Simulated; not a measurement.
# O6W2, a composed functional: a self-consistent calculation at fixed positions

Program: an electronic-structure code (development build), plane waves with its own PAW datasets. The cell is strained, with displaced atoms. It was generated, and needn't be a real material.

## Input

Lengths are in Å, energies in eV and positions fractional. Keys for the starting density, mixing and convergence are left out.

```yaml
crystal:
  lattice:
    - [5.4446015, -0.01101296, 0.01774693]
    - [-0.01101296, 5.46285676, -0.01193901]
    - [0.01195794, -0.00804455, 3.68853043]
  atoms:
    - { symbol: O, position: [0.25155271, 0.25300104, 0.47246555] }
    - { symbol: O, position: [0.73765012, 0.74711536, 0.51849097] }
    - { symbol: W, position: [0.24992833, 0.24414856, 0.92057572] }
    - { symbol: W, position: [0.7462632, 0.74367776, 0.06627937] }
    - { symbol: O, position: [0.00026381, 0.00018802, 0.00291861] }
    - { symbol: O, position: [0.49779945, 0.99136636, 0.9965034] }
    - { symbol: O, position: [0.50728044, 0.50038896, 0.0039205] }
    - { symbol: O, position: [0.99751578, 0.49660836, 0.99449127] }
kpoints:
  mp_grid: { grid: [4, 4, 5], shift: [0.0, 0.0, 0.0] }
magnetization:
  spin_polarized: false
scf:
  occupations: { method: gaussian, width: 0.0254 }
  lower_state_search: "off"
hamiltonian:
  pseudopotentials: { kind: paw }
  xc: { exchange: r2scan, correlation: pbesol }
basis:
  ecutwfc: 500
```

## Result

- Free energy: -24241.0346 eV per cell, -3030.1293 eV per atom (its zero depends on the PAW datasets)
- Energy extrapolated to zero smearing: -24241.0346 eV per cell
- Valence electrons: 64
- k-points at the start of the run: 42
- Spin: not polarised

Electrons near each atom are the smooth valence density's integral over a sphere (radii in Å: O 0.95, W 1.40). The spheres may overlap, only waves up to 11 Å⁻¹ are summed, and the values aren't ionic charges.

| Atom | Electrons |
|---|---|
| O 1 | 6.03 |
| O 2 | 6.02 |
| W 3 | 13.64 |
| W 4 | 13.78 |
| O 5 | 5.80 |
| O 6 | 5.81 |
| O 7 | 5.82 |
| O 8 | 5.80 |

Long-wave Fourier components of the smooth valence density, as its integral over the cell times exp(-iG·r), in electrons:

| h k l | d, Å | Re | Im |
|---|---|---|---|
| 0 1 0 | 5.463 | -0.24 | 0.21 |
| 1 0 0 | 5.444 | -0.72 | 0.26 |
| 1 -1 0 | 3.864 | 27.7 | -0.10 |
| 1 1 0 | 3.849 | -27.6 | -2.05 |
| 0 0 1 | 3.688 | 25.4 | 0.41 |
| 0 1 -1 | 3.063 | -4.99 | 0.15 |
| 1 0 1 | 3.063 | 5.38 | 0.57 |
| 0 1 1 | 3.051 | 5.24 | 0.60 |
| 1 0 -1 | 3.045 | -4.86 | 0.30 |
| 0 2 0 | 2.731 | -4.18 | -0.40 |
| 2 0 0 | 2.722 | -4.14 | -1.05 |
| 1 -1 1 | 2.678 | 2.85 | -0.75 |
| 1 1 1 | 2.665 | -2.75 | -1.60 |
| 1 1 -1 | 2.661 | -2.77 | -0.32 |

This state isn't known to be the ground state.
